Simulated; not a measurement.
# S2Ge2Zr2, a composed functional: a self-consistent calculation at fixed positions

Program: an electronic-structure code (development build), plane waves with its own PAW datasets. The cell is a known structure type with other elements put in, then strained and with its atoms displaced. It was generated, and needn't be a real material.

## Input

Lengths are in Å, energies in eV and positions fractional. Keys for the starting density, mixing and convergence are left out.

```yaml
crystal:
  lattice:
    - [3.574294, 0.118157, -0.021428]
    - [0.118157, 3.677491, -0.021933]
    - [-0.047618, -0.048741, 8.119782]
  atoms:
    - { symbol: S, position: [0.000651, 0.518813, 0.607773] }
    - { symbol: S, position: [0.527314, 0.005917, 0.345955] }
    - { symbol: Ge, position: [0.965514, 0.01359, 0.970989] }
    - { symbol: Ge, position: [0.492592, 0.535178, 0.008869] }
    - { symbol: Zr, position: [0.981666, 0.463464, 0.25146] }
    - { symbol: Zr, position: [0.472243, 0.026228, 0.719215] }
kpoints:
  mp_grid: { grid: [5, 5, 3], shift: [0.0, 0.0, 0.0] }
magnetization:
  spin_polarized: false
scf:
  occupations: { method: gaussian, width: 0.0885 }
  lower_state_search: "off"
hamiltonian:
  pseudopotentials: { kind: paw }
  xc: { exchange: r2scan, correlation: pbe }
basis:
  ecutwfc: 500
```

## Result

- Free energy: -18812.9269 eV per cell, -3135.4878 eV per atom (its zero depends on the PAW datasets)
- Energy extrapolated to zero smearing: -18812.9221 eV per cell
- Valence electrons: 64
- k-points at the start of the run: 38
- Spin: not polarised

Electrons near each atom are the smooth valence density's integral over a sphere (radii in Å: S 1.32, Ge 1.40, Zr 1.40). The spheres may overlap, only waves up to 11 Å⁻¹ are summed, and the values aren't ionic charges.

| Atom | Electrons |
|---|---|
| S 1 | 5.49 |
| S 2 | 5.53 |
| Ge 3 | 13.38 |
| Ge 4 | 13.38 |
| Zr 5 | 10.09 |
| Zr 6 | 9.95 |

Long-wave Fourier components of the smooth valence density, as its integral over the cell times exp(-iG·r), in electrons:

| h k l | d, Å | Re | Im |
|---|---|---|---|
| 0 0 1 | 8.119 | 16.7 | 0.39 |
| 0 0 2 | 4.059 | 6.00 | -0.21 |
| 0 1 0 | 3.671 | 0.31 | -1.16 |
| 1 0 0 | 3.568 | -0.10 | 1.97 |
| 0 1 -1 | 3.360 | 0.02 | -9.39 |
| 0 1 1 | 3.331 | -1.01 | 12.1 |
| 1 0 -1 | 3.280 | -1.79 | 7.50 |
| 1 0 1 | 3.253 | 2.00 | -4.24 |
| 0 1 -2 | 2.739 | -1.87 | -3.27 |
| 0 1 2 | 2.708 | -0.78 | 9.85 |
| 0 0 3 | 2.706 | 22.5 | 5.41 |
| 1 0 -2 | 2.695 | 1.57 | -0.46 |
| 1 0 2 | 2.665 | -1.40 | 3.48 |
| 1 1 0 | 2.646 | 3.95 | -1.46 |

This state isn't known to be the ground state.
